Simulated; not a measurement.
# Se8Sc4Be2, a composed functional: a self-consistent calculation at fixed positions

Program: an electronic-structure code (development build), plane waves with its own PAW datasets. The cell is a known structure type with other elements put in, then strained and with its atoms displaced. It was generated, and needn't be a real material.

## Input

Lengths are in Å, energies in eV and positions fractional. Keys for the starting density, mixing and convergence are left out.

```yaml
crystal:
  lattice:
    - [0.010646, 5.666327, 5.673725]
    - [5.661415, 0.038554, 5.645817]
    - [5.705548, 5.682553, -0.00558]
  atoms:
    - { symbol: Se, position: [0.260008, 0.255248, 0.254162] }
    - { symbol: Se, position: [0.263923, 0.74774, 0.743401] }
    - { symbol: Se, position: [0.250049, 0.26717, 0.721121] }
    - { symbol: Se, position: [0.741229, 0.268546, 0.747647] }
    - { symbol: Se, position: [0.730956, 0.260491, 0.258658] }
    - { symbol: Se, position: [0.742181, 0.74375, 0.743855] }
    - { symbol: Se, position: [0.258246, 0.725428, 0.258449] }
    - { symbol: Se, position: [0.75096, 0.740713, 0.271667] }
    - { symbol: Sc, position: [0.502773, 0.507475, 0.493906] }
    - { symbol: Sc, position: [0.000955, 0.498201, 0.500395] }
    - { symbol: Sc, position: [0.500803, 0.491882, 0.001435] }
    - { symbol: Sc, position: [0.493604, 0.999091, 0.502858] }
    - { symbol: Be, position: [0.127987, 0.126246, 0.133642] }
    - { symbol: Be, position: [0.868498, 0.873093, 0.878906] }
kpoints:
  mp_grid: { grid: [3, 3, 3], shift: [0.5, 0.5, 0.5] }
magnetization:
  spin_polarized: false
scf:
  occupations: { method: fermi_dirac }
  lower_state_search: "off"
hamiltonian:
  pseudopotentials: { kind: paw }
  xc: { exchange: slater, correlation: lda }
basis:
  ecutwfc: 420
```

## Result

- Free energy: -51615.1723 eV per cell, -3686.7980 eV per atom (its zero depends on the PAW datasets)
- Energy extrapolated to zero smearing: -51615.1695 eV per cell
- Valence electrons: 176
- k-points at the start of the run: 14
- Spin: not polarised

Electrons near each atom are the smooth valence density's integral over a sphere (radii in Å: Se 1.40, Sc 1.40, Be 1.31). The spheres may overlap, only waves up to 11 Å⁻¹ are summed, and the values aren't ionic charges.

| Atom | Electrons |
|---|---|
| Se 1 | 15.04 |
| Se 2 | 15.00 |
| Se 3 | 15.01 |
| Se 4 | 15.01 |
| Se 5 | 14.99 |
| Se 6 | 15.00 |
| Se 7 | 15.01 |
| Se 8 | 15.03 |
| Sc 9 | 9.45 |
| Sc 10 | 9.48 |
| Sc 11 | 9.44 |
| Sc 12 | 9.44 |
| Be 13 | 1.18 |
| Be 14 | 1.22 |

Long-wave Fourier components of the smooth valence density, as its integral over the cell times exp(-iG·r), in electrons:

| h k l | d, Å | Re | Im |
|---|---|---|---|
| 0 0 1 | 6.567 | -24.8 | -0.39 |
| 1 1 1 | 6.558 | 24.5 | 0.89 |
| 1 0 0 | 6.542 | -23.0 | -0.23 |
| 0 1 0 | 6.499 | -25.4 | -0.07 |
| 0 1 1 | 5.678 | -0.07 | 0.33 |
| 1 1 0 | 5.662 | -0.03 | 0.58 |
| 1 0 1 | 5.655 | -0.29 | 1.94 |
| 1 1 2 | 4.026 | -2.41 | 2.04 |
| 1 0 -1 | 4.021 | 1.96 | 0.38 |
| 2 1 1 | 4.009 | -1.87 | -1.09 |
| 1 2 1 | 3.998 | -2.09 | 1.45 |
| 0 1 -1 | 3.993 | 2.52 | -1.48 |
| 1 -1 0 | 3.987 | 2.00 | -0.65 |
| 0 1 2 | 3.435 | -13.0 | -0.86 |

This state isn't known to be the ground state.
